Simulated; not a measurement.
# F4Pb, r2SCAN: a self-consistent calculation at fixed positions

Program: an electronic-structure code (development build), plane waves with its own PAW datasets. The cell is a crystal's, with a point defect. It was generated, and needn't be a real material.

## Input

Lengths are in Å, energies in eV and positions fractional. Keys for the starting density, mixing and convergence are left out.

```yaml
crystal:
  lattice:
    - [0.032033, 4.286978, -0.006931]
    - [4.263269, 0.032033, -0.021711]
    - [2.168176, 2.166058, -4.010949]
  atoms:
    - { symbol: F, position: [0.237295, 0.221249, 0.538687] }
    - { symbol: Pb, position: [0.768065, 0.789966, 0.456949] }
    - { symbol: F, position: [0.492302, 0.946433, 0.99589] }
    - { symbol: F, position: [0.041261, 0.460177, 0.053609] }
    - { symbol: F, position: [0.984343, 0.0332, 0.007114] }
kpoints:
  mp_grid: { grid: [5, 5, 5], shift: [0.0, 0.5, 0.0] }
magnetization:
  spin_polarized: false
scf:
  occupations: { method: methfessel_paxton, width: 0.0126 }
  lower_state_search: "off"
hamiltonian:
  pseudopotentials: { kind: paw }
  xc: r2scan
basis:
  ecutwfc: 500
```

## Result

- Free energy: -15151.4932 eV per cell, -3030.2986 eV per atom (its zero depends on the PAW datasets)
- Energy extrapolated to zero smearing: -15151.4932 eV per cell
- Valence electrons: 42
- k-points at the start of the run: 63
- Spin: not polarised

Electrons near each atom are the smooth valence density's integral over a sphere (radii in Å: F 0.96, Pb 1.40). The spheres may overlap, only waves up to 11 Å⁻¹ are summed, and the values aren't ionic charges.

| Atom | Electrons |
|---|---|
| F 1 | 6.52 |
| Pb 2 | 12.06 |
| F 3 | 6.55 |
| F 4 | 6.57 |
| F 5 | 6.74 |

Long-wave Fourier components of the smooth valence density, as its integral over the cell times exp(-iG·r), in electrons:

| h k l | d, Å | Re | Im |
|---|---|---|---|
| 0 0 1 | 3.997 | 3.17 | -3.10 |
| 1 0 1 | 3.783 | 7.18 | -6.44 |
| 0 1 1 | 3.777 | 5.85 | -1.72 |
| 1 0 0 | 3.773 | 7.10 | 1.65 |
| 0 1 0 | 3.745 | 8.82 | 2.00 |
| 1 1 1 | 3.046 | 8.11 | -1.75 |
| 1 -1 0 | 3.000 | 7.90 | 6.29 |
| 1 1 2 | 2.433 | -13.8 | 0.09 |
| 1 1 0 | 2.411 | -14.4 | -1.37 |
| 1 -1 -1 | 2.405 | -15.2 | 3.98 |
| 1 -1 1 | 2.394 | -12.8 | 5.20 |
| 0 1 2 | 2.270 | 1.52 | 2.97 |
| 1 0 2 | 2.266 | -1.23 | -3.28 |
| 1 0 -1 | 2.260 | 1.05 | 0.29 |

This state isn't known to be the ground state.
